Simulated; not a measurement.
# Cr5C5, a composed functional: a self-consistent calculation at fixed positions

Program: an electronic-structure code (development build), plane waves with its own PAW datasets. The cell is a known structure type with other elements put in, at an estimated volume. It was generated, and needn't be a real material.

## Input

Lengths are in Å, energies in eV and positions fractional. Keys for the starting density, mixing and convergence are left out.

```yaml
crystal:
  lattice:
    - [3.11895664, 0.0, 0.0]
    - [-1.55947782, 2.70109784, 0.0]
    - [0.0, -1.80072923, 12.72555251]
  atoms:
    - { symbol: Cr, position: [0.0, 0.0, 0.0] }
    - { symbol: Cr, position: [0.73334, 0.46667, 0.20001] }
    - { symbol: Cr, position: [0.46666, 0.93333, 0.39999] }
    - { symbol: Cr, position: [0.86667, 0.73333, 0.6] }
    - { symbol: Cr, position: [0.6, 0.20001, 0.80001] }
    - { symbol: C, position: [0.05, 0.1, 0.15] }
    - { symbol: C, position: [0.78334, 0.56667, 0.35001] }
    - { symbol: C, position: [0.51666, 0.03333, 0.54999] }
    - { symbol: C, position: [0.91667, 0.83333, 0.75] }
    - { symbol: C, position: [0.65, 0.30001, 0.95001] }
kpoints:
  mp_grid: { grid: [7, 7, 2], shift: [0.0, 0.5, 0.5] }
magnetization:
  spin_polarized: false
scf:
  occupations: { method: fermi_dirac, width: 0.1057 }
  lower_state_search: "off"
hamiltonian:
  pseudopotentials: { kind: paw }
  xc:
    exchange: { pbe: { weight: 1.0, kappa: 1.148, mu: 0.1798 } }
    correlation: { pbe: { weight: 1.0, beta: 0.0653 } }
basis:
  ecutwfc: 420
```

## Result

- Free energy: -18076.2788 eV per cell, -1807.6279 eV per atom (its zero depends on the PAW datasets)
- Energy extrapolated to zero smearing: -18076.0578 eV per cell
- Valence electrons: 90
- k-points at the start of the run: 28
- Spin: not polarised

Electrons near each atom are the smooth valence density's integral over a sphere (radii in Å: Cr 1.40, C 1.06). The spheres may overlap, only waves up to 11 Å⁻¹ are summed, and the values aren't ionic charges.

| Atom | Electrons |
|---|---|
| Cr 1 | 14.31 |
| Cr 2 | 14.30 |
| Cr 3 | 14.31 |
| Cr 4 | 14.31 |
| Cr 5 | 14.32 |
| C 6 | 4.07 |
| C 7 | 4.07 |
| C 8 | 4.07 |
| C 9 | 4.08 |
| C 10 | 4.07 |

Long-wave Fourier components of the smooth valence density, as its integral over the cell times exp(-iG·r), in electrons:

| h k l | d, Å | Re | Im |
|---|---|---|---|
| 0 1 -1 | 2.694 | -0.98 | -22.7 |
| 1 -1 0 | 2.694 | -0.98 | -22.7 |
| 1 0 0 | 2.694 | -0.98 | 22.7 |
| 0 1 0 | 2.675 | 12.0 | 1.07 |
| 1 0 -1 | 2.675 | 12.0 | -1.07 |
| 1 -1 1 | 2.675 | 12.0 | 1.07 |
| 0 1 -2 | 2.599 | 7.84 | -1.66 |
| 1 -1 -1 | 2.599 | 7.84 | -1.66 |
| 1 0 1 | 2.599 | 7.84 | 1.66 |
| 1 0 -2 | 2.546 | 2.42 | 8.15 |
| 1 -1 2 | 2.546 | 2.42 | -8.15 |
| 0 1 1 | 2.546 | 2.43 | -8.15 |
| 0 0 5 | 2.545 | 41.3 | 9.83 |
| 0 1 -3 | 2.421 | 14.6 | 25.3 |

This state isn't known to be the ground state.
